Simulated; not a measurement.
# I2OsLa6, r2SCAN +U: a self-consistent calculation at fixed positions

Program: an electronic-structure code (development build), plane waves with its own PAW datasets. The cell is a known structure type with other elements put in, at an estimated volume. It was generated, and needn't be a real material.

## Input

Lengths are in Å, energies in eV and positions fractional. Keys for the starting density, mixing and convergence are left out.

```yaml
crystal:
  lattice:
    - [8.579032, 0.0, 0.0]
    - [-4.289516, 7.429664, 0.0]
    - [0.0, 0.0, 4.346319]
  atoms:
    - { symbol: I, position: [0.3333, 0.6667, 0.0] }
    - { symbol: I, position: [0.6667, 0.3333, 0.0] }
    - { symbol: Os, position: [0.0, 0.0, 0.5] }
    - { symbol: La, position: [0.6126, 0.0, 0.5] }
    - { symbol: La, position: [0.3874, 0.3874, 0.5] }
    - { symbol: La, position: [0.0, 0.6126, 0.5] }
    - { symbol: La, position: [0.2386, 0.0, 0.0] }
    - { symbol: La, position: [0.7614, 0.7614, 0.0] }
    - { symbol: La, position: [0.0, 0.2386, 0.0] }
kpoints:
  mp_grid: { grid: [3, 3, 4], shift: [0.0, 0.0, 0.5] }
magnetization:
  spin_polarized: false
scf:
  occupations: { method: methfessel_paxton, width: 0.1023 }
  lower_state_search: "off"
hamiltonian:
  pseudopotentials: { kind: paw }
  xc: r2scan
  hubbard:
    projectors: all-electron-ortho-atomic
    sites: [{ species: I, l: p, u_eff: 6.22 }]
basis:
  ecutwfc: 500
```

## Result

- Free energy: -64041.6292 eV per cell, -7115.7366 eV per atom (its zero depends on the PAW datasets)
- Energy extrapolated to zero smearing: -64041.6264 eV per cell
- Valence electrons: 116
- k-points at the start of the run: 8
- Spin: not polarised

Electrons near each atom are the smooth valence density's integral over a sphere (radii in Å: I 1.40, Os 1.40, La 1.40). The spheres may overlap, only waves up to 11 Å⁻¹ are summed, and the values aren't ionic charges.

| Atom | Electrons |
|---|---|
| I 1 | 15.34 |
| I 2 | 15.34 |
| Os 3 | 14.87 |
| La 4 | 8.24 |
| La 5 | 8.24 |
| La 6 | 8.24 |
| La 7 | 8.35 |
| La 8 | 8.35 |
| La 9 | 8.35 |

Eigenvalues of the Hubbard occupation matrices (for one spin):

- I 1 5p: 0.86 0.86 0.88
- I 2 5p: 0.86 0.86 0.88

Long-wave Fourier components of the smooth valence density, as its integral over the cell times exp(-iG·r), in electrons:

| h k l | d, Å | Re | Im |
|---|---|---|---|
| 0 1 0 | 7.430 | 5.05 | 0.00 |
| 1 0 0 | 7.430 | 5.05 | 0.00 |
| 1 -1 0 | 7.430 | 5.03 | 0.00 |
| 0 0 1 | 4.346 | 13.8 | 0.00 |
| 1 1 0 | 4.290 | 23.7 | 2.69 |
| 1 -2 0 | 4.290 | 23.7 | 2.69 |
| 2 -1 0 | 4.290 | 23.7 | -2.69 |
| 0 1 1 | 3.752 | -13.9 | 0.00 |
| 0 1 -1 | 3.752 | -13.9 | 0.00 |
| 1 0 1 | 3.752 | -13.9 | 0.00 |
| 1 0 -1 | 3.752 | -13.9 | 0.00 |
| 1 -1 1 | 3.752 | -13.9 | 0.00 |
| 1 -1 -1 | 3.752 | -13.9 | 0.00 |
| 0 2 0 | 3.715 | 0.81 | 0.00 |

This state isn't known to be the ground state.
